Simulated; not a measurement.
# Na2HgO2, PBEsol: a self-consistent calculation at fixed positions

Program: an electronic-structure code (development build), plane waves with its own PAW datasets. The cell is a known structure type with other elements put in, then strained and with its atoms displaced. It was generated, and needn't be a real material.

## Input

Lengths are in Å, energies in eV and positions fractional. Keys for the starting density, mixing and convergence are left out.

```yaml
crystal:
  lattice:
    - [0.00101, 3.525502, -0.002144]
    - [3.522724, 0.00101, 0.0002]
    - [1.761513, 1.767044, -6.219695]
  atoms:
    - { symbol: Na, position: [0.308334, 0.331994, 0.350564] }
    - { symbol: Na, position: [0.677954, 0.647753, 0.697977] }
    - { symbol: Hg, position: [0.985302, 0.994581, 0.993069] }
    - { symbol: O, position: [0.149389, 0.146158, 0.718287] }
    - { symbol: O, position: [0.889306, 0.819693, 0.289534] }
kpoints:
  mp_grid: { grid: [5, 5, 3], shift: [0.0, 0.5, 0.0] }
magnetization:
  spin_polarized: false
scf:
  occupations: { method: methfessel_paxton, width: 0.0355 }
  lower_state_search: "off"
hamiltonian:
  pseudopotentials: { kind: paw }
  xc: pbesol
basis:
  ecutwfc: 420
```

## Result

- Free energy: -17740.3369 eV per cell, -3548.0674 eV per atom (its zero depends on the PAW datasets)
- Energy extrapolated to zero smearing: -17740.3369 eV per cell
- Valence electrons: 50
- k-points at the start of the run: 38
- Spin: not polarised

Electrons near each atom are the smooth valence density's integral over a sphere (radii in Å: Na 1.40, Hg 1.40, O 0.95). The spheres may overlap, only waves up to 11 Å⁻¹ are summed, and the values aren't ionic charges.

| Atom | Electrons |
|---|---|
| Na 1 | 8.39 |
| Na 2 | 8.35 |
| Hg 3 | 19.67 |
| O 4 | 5.86 |
| O 5 | 5.68 |

Long-wave Fourier components of the smooth valence density, as the integral over the cell of the density times exp(-iG·r), in electrons:

| h k l | d, Å | Re | Im |
|---|---|---|---|
| 0 0 1 | 6.219 | 7.52 | 1.91 |
| 1 0 1 | 3.393 | 10.1 | 2.04 |
| 1 0 0 | 3.391 | 14.6 | 0.21 |
| 0 1 0 | 3.389 | 11.0 | 0.51 |
| 0 1 1 | 3.389 | 13.7 | 2.26 |
| 0 0 2 | 3.109 | -3.08 | 3.87 |
| 1 0 2 | 2.687 | 15.4 | 0.14 |
| 0 1 -1 | 2.685 | 15.8 | 1.56 |
| 0 1 2 | 2.684 | 16.5 | -2.08 |
| 1 0 -1 | 2.684 | 16.5 | 3.73 |
| 1 1 1 | 2.493 | 30.0 | 0.90 |
| 1 -1 0 | 2.491 | 29.7 | -1.33 |
| 1 1 2 | 2.314 | 3.73 | 2.97 |
| 1 -1 1 | 2.313 | 2.95 | 2.37 |

This state isn't known to be the ground state.
